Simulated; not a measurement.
# Er4As4Te4, PBE: a self-consistent calculation at fixed positions

Program: an electronic-structure code (development build), plane waves with its own PAW datasets. The cell matches entry 4321154 of the Crystallography Open Database, at 1.012 times its volume per atom.

## Input

Lengths are in Å, energies in eV and positions fractional. Keys for the starting density, mixing and convergence are left out.

```yaml
crystal:
  lattice:
    - [7.478431, 0.0, 0.0]
    - [0.0, 4.024283, 0.0]
    - [0.0, 0.0, 9.79532]
  atoms:
    - { symbol: Er, position: [0.23099, 0.25, 0.34094] }
    - { symbol: Er, position: [0.26901, 0.75, 0.84094] }
    - { symbol: Er, position: [0.73099, 0.25, 0.15906] }
    - { symbol: Er, position: [0.76901, 0.75, 0.65906] }
    - { symbol: As, position: [0.09734, 0.25, 0.03964] }
    - { symbol: As, position: [0.40266, 0.75, 0.53964] }
    - { symbol: As, position: [0.59734, 0.25, 0.46036] }
    - { symbol: As, position: [0.90266, 0.75, 0.96036] }
    - { symbol: Te, position: [0.08404, 0.25, 0.64834] }
    - { symbol: Te, position: [0.41596, 0.75, 0.14834] }
    - { symbol: Te, position: [0.58404, 0.25, 0.85166] }
    - { symbol: Te, position: [0.91596, 0.75, 0.35166] }
kpoints:
  mp_grid: { grid: [3, 5, 2], shift: [0.0, 0.0, 0.5] }
magnetization:
  spin_polarized: false
scf:
  occupations: { method: fermi_dirac, width: 0.0107 }
  lower_state_search: "off"
hamiltonian:
  pseudopotentials: { kind: paw }
  xc: pbe
basis:
  ecutwfc: 420
```

## Result

- Free energy: -95699.5349 eV per cell, -7974.9612 eV per atom (its zero depends on the PAW datasets)
- Energy extrapolated to zero smearing: -95699.5144 eV per cell
- Valence electrons: 212
- k-points at the start of the run: 6
- Spin: not polarised

Electrons near each atom are the smooth valence density's integral over a sphere (radii in Å: Er 1.40, As 1.40, Te 1.40). The spheres may overlap, only waves up to 11 Å⁻¹ are summed, and the values aren't ionic charges.

| Atom | Electrons |
|---|---|
| Er 1 | 20.02 |
| Er 2 | 20.02 |
| Er 3 | 20.02 |
| Er 4 | 20.02 |
| As 5 | 14.00 |
| As 6 | 14.00 |
| As 7 | 14.00 |
| As 8 | 14.00 |
| Te 9 | 14.20 |
| Te 10 | 14.20 |
| Te 11 | 14.20 |
| Te 12 | 14.20 |

Long-wave Fourier components of the smooth valence density, as its integral over the cell times exp(-iG·r), in electrons:

| h k l | d, Å | Re | Im |
|---|---|---|---|
| 1 0 1 | 5.944 | 9.07 | 0.00 |
| 1 0 -1 | 5.944 | 9.07 | 0.00 |
| 0 0 2 | 4.898 | -0.82 | 0.00 |
| 1 0 2 | 4.097 | 26.3 | 0.00 |
| 1 0 -2 | 4.097 | -26.3 | 0.00 |
| 2 0 0 | 3.739 | -26.4 | 0.00 |
| 0 1 1 | 3.722 | -30.8 | 0.00 |
| 0 1 -1 | 3.722 | 30.8 | 0.00 |
| 2 0 1 | 3.493 | 6.96 | 0.00 |
| 2 0 -1 | 3.493 | -6.96 | 0.00 |
| 1 1 1 | 3.332 | 21.6 | 0.00 |
| 1 1 -1 | 3.332 | 21.6 | 0.00 |
| 1 -1 1 | 3.332 | -21.6 | 0.00 |
| 1 -1 -1 | 3.332 | -21.6 | 0.00 |

This state isn't known to be the ground state.
